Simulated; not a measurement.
# K2TeBr6, PBE: a self-consistent calculation at fixed positions

Program: an electronic-structure code (development build), plane waves with its own PAW datasets. The cell is strained, with displaced atoms. It was generated, and needn't be a real material.

## Input

Lengths are in Å, energies in eV and positions fractional. Keys for the starting density, mixing and convergence are left out.

```yaml
crystal:
  lattice:
    - [-0.009099, 5.329152, 5.141239]
    - [5.27805, -0.012382, 5.144523]
    - [5.325646, 5.38003, -0.059978]
  atoms:
    - { symbol: K, position: [0.250773, 0.2387, 0.264853] }
    - { symbol: K, position: [0.747386, 0.745772, 0.754587] }
    - { symbol: Te, position: [0.993982, 0.997875, 0.008561] }
    - { symbol: Br, position: [0.75265, 0.255659, 0.245727] }
    - { symbol: Br, position: [0.253897, 0.748111, 0.252948] }
    - { symbol: Br, position: [0.242019, 0.767331, 0.751727] }
    - { symbol: Br, position: [0.755663, 0.24255, 0.752944] }
    - { symbol: Br, position: [0.237827, 0.245759, 0.759667] }
    - { symbol: Br, position: [0.739841, 0.761169, 0.24811] }
kpoints:
  mp_grid: { grid: [3, 3, 3], shift: [0.5, 0.5, 0.0] }
magnetization:
  spin_polarized: false
scf:
  occupations: { method: fermi_dirac, width: 0.0617 }
  lower_state_search: "off"
hamiltonian:
  pseudopotentials: { kind: paw }
  xc: pbe
basis:
  ecutwfc: 420
```

## Result

- Free energy: -26763.2168 eV per cell, -2973.6908 eV per atom (its zero depends on the PAW datasets)
- Energy extrapolated to zero smearing: -26763.2168 eV per cell
- Valence electrons: 76
- k-points at the start of the run: 14
- Spin: not polarised

Electrons near each atom are the smooth valence density's integral over a sphere (radii in Å: K 1.40, Te 1.40, Br 1.40). The spheres may overlap, only waves up to 11 Å⁻¹ are summed, and the values aren't ionic charges.

| Atom | Electrons |
|---|---|
| K 1 | 7.78 |
| K 2 | 7.78 |
| Te 3 | 14.03 |
| Br 4 | 6.09 |
| Br 5 | 6.07 |
| Br 6 | 6.11 |
| Br 7 | 6.08 |
| Br 8 | 6.13 |
| Br 9 | 6.13 |

Long-wave Fourier components of the smooth valence density, as its integral over the cell times exp(-iG·r), in electrons:

| h k l | d, Å | Re | Im |
|---|---|---|---|
| 0 0 1 | 6.156 | 13.7 | -0.71 |
| 0 1 0 | 6.082 | 15.0 | 0.15 |
| 1 0 0 | 6.078 | 13.9 | 0.50 |
| 1 1 1 | 6.062 | 14.1 | -0.07 |
| 1 0 1 | 5.360 | 9.43 | 1.86 |
| 0 1 1 | 5.306 | 9.37 | -0.04 |
| 1 1 0 | 5.172 | 9.23 | -1.21 |
| 1 1 2 | 3.784 | 14.6 | -0.81 |
| 1 -1 0 | 3.758 | 14.6 | 0.24 |
| 0 1 -1 | 3.745 | 14.5 | 1.01 |
| 1 0 -1 | 3.724 | 14.6 | 0.88 |
| 2 1 1 | 3.700 | 14.6 | -0.22 |
| 1 2 1 | 3.684 | 14.6 | 1.62 |
| 1 0 2 | 3.239 | 11.0 | -0.77 |

This state isn't known to be the ground state.
